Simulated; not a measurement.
# Bi2Ba2Ag2, r2SCAN: a self-consistent calculation at fixed positions

Program: an electronic-structure code (development build), plane waves with its own PAW datasets. The cell is disordered. It was generated, and needn't be a real material.

## Input

Lengths are in Å, energies in eV and positions fractional. Keys for the starting density, mixing and convergence are left out.

```yaml
crystal:
  lattice:
    - [5.780307, -0.720346, -0.471691]
    - [-0.887752, 6.242832, -0.585911]
    - [-1.451458, -0.325577, 6.44488]
  atoms:
    - { symbol: Bi, position: [0.454229, 0.211481, 0.911065] }
    - { symbol: Bi, position: [0.747664, 0.640765, 0.389636] }
    - { symbol: Ba, position: [0.627475, 0.751893, 0.859972] }
    - { symbol: Ba, position: [0.109423, 0.464747, 0.127456] }
    - { symbol: Ag, position: [0.51905, 0.019364, 0.319892] }
    - { symbol: Ag, position: [0.031773, 0.320852, 0.591865] }
kpoints:
  mp_grid: { grid: [4, 3, 3], shift: [0.0, 0.0, 0.5] }
magnetization:
  spin_polarized: false
scf:
  occupations: { method: fermi_dirac }
  lower_state_search: "off"
hamiltonian:
  pseudopotentials: { kind: paw }
  xc: r2scan
basis:
  ecutwfc: 500
```

## Result

- Free energy: -51960.4258 eV per cell, -8660.0710 eV per atom (its zero depends on the PAW datasets)
- Energy extrapolated to zero smearing: -51960.3853 eV per cell
- Valence electrons: 88
- k-points at the start of the run: 19
- Spin: not polarised

Electrons near each atom are the smooth valence density's integral over a sphere (radii in Å: Bi 1.40, Ba 1.40, Ag 1.40). The spheres may overlap, only waves up to 11 Å⁻¹ are summed, and the values aren't ionic charges.

| Atom | Electrons |
|---|---|
| Bi 1 | 12.94 |
| Bi 2 | 12.90 |
| Ba 3 | 7.38 |
| Ba 4 | 7.38 |
| Ag 5 | 17.93 |
| Ag 6 | 17.96 |

Long-wave Fourier components of the smooth valence density, as the integral over the cell of the density times exp(-iG·r), in electrons:

| h k l | d, Å | Re | Im |
|---|---|---|---|
| 0 0 1 | 6.209 | -10.9 | -7.15 |
| 0 1 0 | 6.009 | -2.38 | -14.3 |
| 1 0 0 | 5.339 | -11.6 | 7.89 |
| 1 0 -1 | 4.930 | -21.6 | -20.3 |
| 0 1 -1 | 4.814 | -9.29 | 7.25 |
| 1 -1 0 | 4.758 | -9.78 | 6.03 |
| 1 -1 -1 | 4.058 | 10.3 | -22.6 |
| 0 1 1 | 3.949 | 14.1 | -7.89 |
| 1 1 -1 | 3.605 | 4.62 | 8.73 |
| 1 -1 1 | 3.546 | -2.46 | 0.34 |
| 1 0 1 | 3.516 | -6.80 | 3.02 |
| 1 1 0 | 3.505 | -40.8 | -6.90 |
| 1 0 -2 | 3.177 | 25.0 | 32.6 |
| 0 0 2 | 3.104 | 1.24 | 13.4 |

This state isn't known to be the ground state.
